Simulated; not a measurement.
# PbTiO3, a composed functional: a self-consistent calculation at fixed positions

Program: an electronic-structure code (development build), plane waves with its own PAW datasets. The cell is strained, with displaced atoms. It was generated, and needn't be a real material.

## Input

Lengths are in Å, energies in eV and positions fractional. Keys for the starting density, mixing and convergence are left out.

```yaml
crystal:
  lattice:
    - [3.906362, -0.041664, -0.013303]
    - [-0.043862, 4.199632, 0.013933]
    - [-0.012887, 0.012821, 3.779492]
  atoms:
    - { symbol: Pb, position: [0.988697, 0.955255, 0.98176] }
    - { symbol: Ti, position: [0.464655, 0.506599, 0.453023] }
    - { symbol: O, position: [0.519433, 0.505404, 0.977044] }
    - { symbol: O, position: [0.504036, 0.967954, 0.511494] }
    - { symbol: O, position: [0.961366, 0.469077, 0.5395] }
kpoints:
  mp_grid: { grid: [5, 4, 5], shift: [0.0, 0.0, 0.0] }
magnetization:
  spin_polarized: false
scf:
  occupations: { method: gaussian, width: 0.0628 }
  lower_state_search: "off"
hamiltonian:
  pseudopotentials: { kind: paw }
  xc: { exchange: rpbe, correlation: lda }
basis:
  ecutwfc: 420
```

## Result

- Free energy: -16280.2028 eV per cell, -3256.0406 eV per atom (its zero depends on the PAW datasets)
- Energy extrapolated to zero smearing: -16280.2028 eV per cell
- Valence electrons: 44
- k-points at the start of the run: 51
- Spin: not polarised

Electrons near each atom are the smooth valence density's integral over a sphere (radii in Å: Pb 1.40, Ti 1.40, O 0.95). The spheres may overlap, only waves up to 11 Å⁻¹ are summed, and the values aren't ionic charges.

| Atom | Electrons |
|---|---|
| Pb 1 | 11.82 |
| Ti 2 | 11.92 |
| O 3 | 5.80 |
| O 4 | 5.70 |
| O 5 | 5.74 |

Long-wave Fourier components of the smooth valence density, as the integral over the cell of the density times exp(-iG·r), in electrons:

| h k l | d, Å | Re | Im |
|---|---|---|---|
| 0 1 0 | 4.199 | -4.78 | 3.29 |
| 1 0 0 | 3.906 | -4.31 | 0.77 |
| 0 0 1 | 3.779 | -3.97 | 0.92 |
| 1 -1 0 | 2.890 | 9.40 | 0.74 |
| 1 1 0 | 2.830 | 9.41 | 0.31 |
| 0 1 1 | 2.818 | 8.78 | 3.11 |
| 0 1 -1 | 2.800 | 8.73 | 0.33 |
| 1 0 -1 | 2.725 | 9.72 | -1.49 |
| 1 0 1 | 2.707 | 8.06 | 4.01 |
| 1 -1 -1 | 2.307 | 10.2 | -1.89 |
| 1 -1 1 | 2.285 | 11.2 | -5.13 |
| 1 1 -1 | 2.266 | 9.32 | 4.01 |
| 1 1 1 | 2.265 | 10.5 | 0.81 |
| 0 2 0 | 2.099 | 18.5 | 4.39 |

This state isn't known to be the ground state.
